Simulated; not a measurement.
# Mn2Sb2, r2SCAN: a self-consistent calculation at fixed positions

Program: an electronic-structure code (development build), plane waves with its own PAW datasets. The cell is a known structure type with other elements put in, at an estimated volume. It was generated, and needn't be a real material.

## Input

Lengths are in Å, energies in eV and positions fractional. Keys for the starting density, mixing and convergence are left out.

```yaml
crystal:
  lattice:
    - [5.62802497, 2.81401249, 2.81401249]
    - [2.81401249, 5.62802497, 2.81401249]
    - [2.81401249, 2.81401249, 5.62802497]
  atoms:
    - { symbol: Mn, position: [0.0, 0.0, 0.0], spin: 4.0 }
    - { symbol: Mn, position: [0.5, 0.5, 0.5], spin: 4.0 }
    - { symbol: Sb, position: [0.25, 0.25, 0.25] }
    - { symbol: Sb, position: [0.75, 0.75, 0.75] }
kpoints:
  mp_grid: { grid: [5, 5, 5], shift: [0.5, 0.5, 0.5] }
magnetization:
  spin_polarized: true
scf:
  occupations: { method: fermi_dirac }
hamiltonian:
  pseudopotentials: { kind: paw }
  xc: r2scan
basis:
  ecutwfc: 500
```

## Result

- Free energy: -20806.8684 eV per cell, -5201.7171 eV per atom (its zero depends on the PAW datasets)
- Energy extrapolated to zero smearing: -20806.8475 eV per cell
- Valence electrons: 60
- k-points at the start of the run: 19
- Spin: collinear
- Total spin moment of the cell: about 8.1 μB

Electrons near each atom are the smooth valence density's integral over a sphere (radii in Å: Mn 1.40, Sb 1.40). The spheres may overlap, only waves up to 11 Å⁻¹ are summed, and the values aren't ionic charges. The spin moments are the program's own, from other spheres that don't overlap.

| Atom | Electrons | Spin moment, μB |
|---|---|---|
| Mn 1 | 14.03 | 4.14 |
| Mn 2 | 14.03 | 4.14 |
| Sb 3 | 13.23 | -0.18 |
| Sb 4 | 13.23 | -0.18 |

Long-wave Fourier components of the smooth valence density, as its integral over the cell times exp(-iG·r), in electrons:

| h k l | d, Å | Re | Im |
|---|---|---|---|
| 2 2 2 | 3.249 | 2.64 | 0.00 |
| 0 1 1 | 3.249 | 2.62 | 0.00 |
| 1 0 1 | 3.249 | 2.62 | 0.00 |
| 1 1 0 | 3.249 | 2.62 | 0.00 |
| 1 1 2 | 2.814 | 36.6 | 0.00 |
| 1 2 1 | 2.814 | 36.6 | 0.00 |
| 2 1 1 | 2.814 | 36.6 | 0.00 |
| 2 3 3 | 1.990 | 26.6 | 0.00 |
| 3 2 3 | 1.990 | 26.6 | 0.00 |
| 3 3 2 | 1.990 | 26.6 | 0.00 |
| 0 1 -1 | 1.990 | 26.6 | 0.00 |
| 1 0 -1 | 1.990 | 26.6 | 0.00 |
| 1 -1 0 | 1.990 | 26.6 | 0.00 |
| 3 3 4 | 1.697 | 3.20 | 0.00 |

This state isn't known to be the ground state.
